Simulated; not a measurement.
# KTiB2O6, r2SCAN: a self-consistent calculation at fixed positions

Program: an electronic-structure code (development build), plane waves with its own PAW datasets. The cell is a known structure type with other elements put in, at an estimated volume. It was generated, and needn't be a real material.

## Input

Lengths are in Å, energies in eV and positions fractional. Keys for the starting density, mixing and convergence are left out.

```yaml
crystal:
  lattice:
    - [2.50670909, 4.34174601, 0.0]
    - [-2.50670909, 4.34174601, 0.0]
    - [-2.50670909, 1.44724534, 5.4537654]
  atoms:
    - { symbol: K, position: [0.0, 0.0, 0.0] }
    - { symbol: Ti, position: [0.5, 0.0, 0.5] }
    - { symbol: B, position: [0.7658, 0.4684, 0.2974] }
    - { symbol: B, position: [0.2342, 0.5316, 0.7026] }
    - { symbol: O, position: [0.0767, 0.2869, 0.2905] }
    - { symbol: O, position: [0.6364, 0.7862, 0.2905] }
    - { symbol: O, position: [0.5774, 0.3459, 0.2905] }
    - { symbol: O, position: [0.9233, 0.7131, 0.7095] }
    - { symbol: O, position: [0.3636, 0.2138, 0.7095] }
    - { symbol: O, position: [0.4226, 0.6541, 0.7095] }
kpoints:
  mp_grid: { grid: [4, 5, 4], shift: [0.5, 0.0, 0.0] }
magnetization:
  spin_polarized: false
scf:
  occupations: { method: fermi_dirac, width: 0.0218 }
  lower_state_search: "off"
hamiltonian:
  pseudopotentials: { kind: paw }
  xc: r2scan
basis:
  ecutwfc: 500
```

## Result

- Free energy: -7781.1697 eV per cell, -778.1170 eV per atom (its zero depends on the PAW datasets)
- Energy extrapolated to zero smearing: -7781.1642 eV per cell
- Valence electrons: 63
- k-points at the start of the run: 40
- Spin: not polarised

Electrons near each atom are the smooth valence density's integral over a sphere (radii in Å: K 1.40, Ti 1.40, B 1.15, O 0.95). The spheres may overlap, only waves up to 11 Å⁻¹ are summed, and the values aren't ionic charges.

| Atom | Electrons |
|---|---|
| K 1 | 7.84 |
| Ti 2 | 12.13 |
| B 3 | 5.39 |
| B 4 | 5.39 |
| O 5 | 5.88 |
| O 6 | 5.88 |
| O 7 | 5.88 |
| O 8 | 5.88 |
| O 9 | 5.88 |
| O 10 | 5.88 |

Long-wave Fourier components of the smooth valence density, as its integral over the cell times exp(-iG·r), in electrons:

| h k l | d, Å | Re | Im |
|---|---|---|---|
| 0 0 1 | 5.454 | -12.2 | 0.00 |
| 0 1 1 | 4.197 | -8.86 | 0.00 |
| 1 0 0 | 4.197 | -8.86 | 0.00 |
| 1 1 0 | 4.197 | -8.86 | 0.00 |
| 0 1 0 | 3.835 | 5.52 | 0.00 |
| 1 1 1 | 3.835 | 5.52 | 0.00 |
| 1 0 -1 | 3.835 | 5.52 | 0.00 |
| 0 1 2 | 2.977 | 22.2 | 0.00 |
| 1 0 1 | 2.977 | 22.2 | 0.00 |
| 1 1 -1 | 2.977 | 22.2 | 0.00 |
| 0 0 2 | 2.727 | -12.5 | 0.00 |
| 0 1 -1 | 2.613 | 6.66 | 0.00 |
| 1 0 -2 | 2.613 | 6.66 | 0.00 |
| 1 1 2 | 2.613 | 6.66 | 0.00 |

This state isn't known to be the ground state.
